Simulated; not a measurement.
# Th2TeN2, LDA +U: a self-consistent calculation at fixed positions

Program: an electronic-structure code (development build), plane waves with its own PAW datasets. The cell is strained, with displaced atoms. It was generated, and needn't be a real material.

## Input

Lengths are in Å, energies in eV and positions fractional. Keys for the starting density, mixing and convergence are left out.

```yaml
crystal:
  lattice:
    - [-0.003457, 4.240264, -0.040232]
    - [4.257041, -0.003457, -0.00545]
    - [2.135455, 2.182351, -6.572065]
  atoms:
    - { symbol: Th, position: [0.336914, 0.358062, 0.312265] }
    - { symbol: Th, position: [0.644123, 0.610618, 0.725118] }
    - { symbol: Te, position: [0.012361, 0.034806, 0.979497] }
    - { symbol: "N", position: [0.265323, 0.738004, 0.518778] }
    - { symbol: "N", position: [0.763783, 0.227108, 0.478501] }
kpoints:
  mp_grid: { grid: [5, 5, 3], shift: [0.5, 0.5, 0.0] }
magnetization:
  spin_polarized: false
scf:
  occupations: { method: fermi_dirac }
  lower_state_search: "off"
hamiltonian:
  pseudopotentials: { kind: paw }
  xc: lda
  hubbard:
    projectors: all-electron-ortho-atomic
    sites: [{ species: Th, l: f, u_eff: 6.37 }]
basis:
  ecutwfc: 420
```

## Result

- Free energy: -33323.4945 eV per cell, -6664.6989 eV per atom (its zero depends on the PAW datasets)
- Energy extrapolated to zero smearing: -33323.4893 eV per cell
- Valence electrons: 50
- k-points at the start of the run: 38
- Spin: not polarised

Electrons near each atom are the smooth valence density's integral over a sphere (radii in Å: Th 1.40, Te 1.40, N 1.02). The spheres may overlap, only waves up to 11 Å⁻¹ are summed, and the values aren't ionic charges.

| Atom | Electrons |
|---|---|
| Th 1 | 8.46 |
| Th 2 | 8.38 |
| Te 3 | 14.21 |
| N 4 | 4.75 |
| N 5 | 4.77 |

Eigenvalues of the Hubbard occupation matrices (for one spin):

- Th 1 5f: 0.01 0.01 0.02 0.02 0.03 0.04 0.04
- Th 2 5f: 0.01 0.01 0.02 0.02 0.03 0.03 0.04

Long-wave Fourier components of the smooth valence density, as its integral over the cell times exp(-iG·r), in electrons:

| h k l | d, Å | Re | Im |
|---|---|---|---|
| 0 0 1 | 6.548 | -0.45 | 2.30 |
| 1 0 1 | 4.056 | 5.18 | 0.95 |
| 0 1 1 | 4.052 | 4.37 | -1.11 |
| 0 1 0 | 4.045 | 3.31 | -3.38 |
| 1 0 0 | 4.011 | 4.87 | -1.31 |
| 0 0 2 | 3.274 | 9.72 | 4.53 |
| 1 0 2 | 3.071 | 14.7 | 0.61 |
| 0 1 2 | 3.052 | 19.1 | -0.41 |
| 0 1 -1 | 3.044 | 16.3 | -1.76 |
| 1 0 -1 | 3.013 | 15.4 | -0.59 |
| 1 -1 0 | 3.006 | 9.89 | 2.46 |
| 1 1 1 | 3.002 | 9.84 | -1.44 |
| 1 1 2 | 2.745 | 12.6 | 0.03 |
| 1 -1 1 | 2.745 | 14.0 | 1.12 |

This state isn't known to be the ground state.
